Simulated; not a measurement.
# O8Fe4Re2, PBE +U: a self-consistent calculation at fixed positions

Program: an electronic-structure code (development build), plane waves with its own PAW datasets. The cell is a known structure type with other elements put in, at an estimated volume. It was generated, and needn't be a real material.

## Input

Lengths are in Å, energies in eV and positions fractional. Keys for the starting density, mixing and convergence are left out.

```yaml
crystal:
  lattice:
    - [0.0, 4.27155103, 4.27155103]
    - [4.27155103, 0.0, 4.27155103]
    - [4.27155103, 4.27155103, 0.0]
  atoms:
    - { symbol: O, position: [0.2639, 0.2639, 0.2639] }
    - { symbol: O, position: [0.2917, 0.7361, 0.7361] }
    - { symbol: O, position: [0.2639, 0.2639, 0.7083] }
    - { symbol: O, position: [0.7361, 0.2917, 0.7361] }
    - { symbol: O, position: [0.7083, 0.2639, 0.2639] }
    - { symbol: O, position: [0.7361, 0.7361, 0.7361] }
    - { symbol: O, position: [0.2639, 0.7083, 0.2639] }
    - { symbol: O, position: [0.7361, 0.7361, 0.2917] }
    - { symbol: Fe, position: [0.5, 0.5, 0.5] }
    - { symbol: Fe, position: [0.0, 0.5, 0.5] }
    - { symbol: Fe, position: [0.5, 0.5, 0.0] }
    - { symbol: Fe, position: [0.5, 0.0, 0.5] }
    - { symbol: Re, position: [0.125, 0.125, 0.125] }
    - { symbol: Re, position: [0.875, 0.875, 0.875] }
kpoints:
  mp_grid: { grid: [4, 4, 4], shift: [0.0, 0.0, 0.0] }
magnetization:
  spin_polarized: true
scf:
  occupations: { method: fermi_dirac }
hamiltonian:
  pseudopotentials: { kind: paw }
  xc: pbe
  hubbard:
    projectors: all-electron-ortho-atomic
    sites: [{ species: Fe, l: d, u: 4.14, j: 0.47 }]
basis:
  ecutwfc: 420
```

## Result

- Free energy: -44182.6257 eV per cell, -3155.9018 eV per atom (its zero depends on the PAW datasets)
- Energy extrapolated to zero smearing: -44182.5379 eV per cell
- Valence electrons: 142
- k-points at the start of the run: 36 (the crystal's symmetry wasn't imposed)
- Spin: collinear
- Total spin moment of the cell: about 10.0 μB

Electrons near each atom are the smooth valence density's integral over a sphere (radii in Å: O 0.95, Fe 1.40, Re 1.40). The spheres may overlap, only waves up to 11 Å⁻¹ are summed, and the values aren't ionic charges. The spin moments are the program's own, from other spheres that don't overlap.

| Atom | Electrons | Spin moment, μB |
|---|---|---|
| O 1 | 5.74 | 0.00 |
| O 2 | 5.74 | 0.00 |
| O 3 | 5.74 | 0.00 |
| O 4 | 5.74 | 0.00 |
| O 5 | 5.74 | 0.00 |
| O 6 | 5.74 | 0.00 |
| O 7 | 5.74 | 0.00 |
| O 8 | 5.74 | 0.00 |
| Fe 9 | 15.96 | 3.29 |
| Fe 10 | 15.96 | 3.29 |
| Fe 11 | 15.96 | 3.29 |
| Fe 12 | 15.96 | 3.29 |
| Re 13 | 13.50 | -1.24 |
| Re 14 | 13.50 | -1.24 |

Long-wave Fourier components of the smooth valence density, as its integral over the cell times exp(-iG·r), in electrons:

| h k l | d, Å | Re | Im |
|---|---|---|---|
| 0 0 1 | 4.932 | -16.8 | 0.00 |
| 0 1 0 | 4.932 | -16.8 | 0.00 |
| 1 0 0 | 4.932 | -16.8 | 0.00 |
| 1 1 1 | 4.932 | 16.8 | 0.00 |
| 0 1 -1 | 3.020 | 17.4 | 0.00 |
| 1 0 -1 | 3.020 | 17.5 | 0.00 |
| 1 1 2 | 3.020 | -17.5 | 0.00 |
| 1 -1 0 | 3.020 | 17.5 | 0.00 |
| 1 2 1 | 3.020 | -17.5 | 0.00 |
| 2 1 1 | 3.020 | -17.4 | 0.00 |
| 0 1 2 | 2.576 | -28.8 | 0.00 |
| 0 2 1 | 2.576 | -28.8 | 0.00 |
| 1 0 2 | 2.576 | -28.7 | 0.00 |
| 1 1 -1 | 2.576 | 28.9 | 0.00 |

This state isn't known to be the ground state.
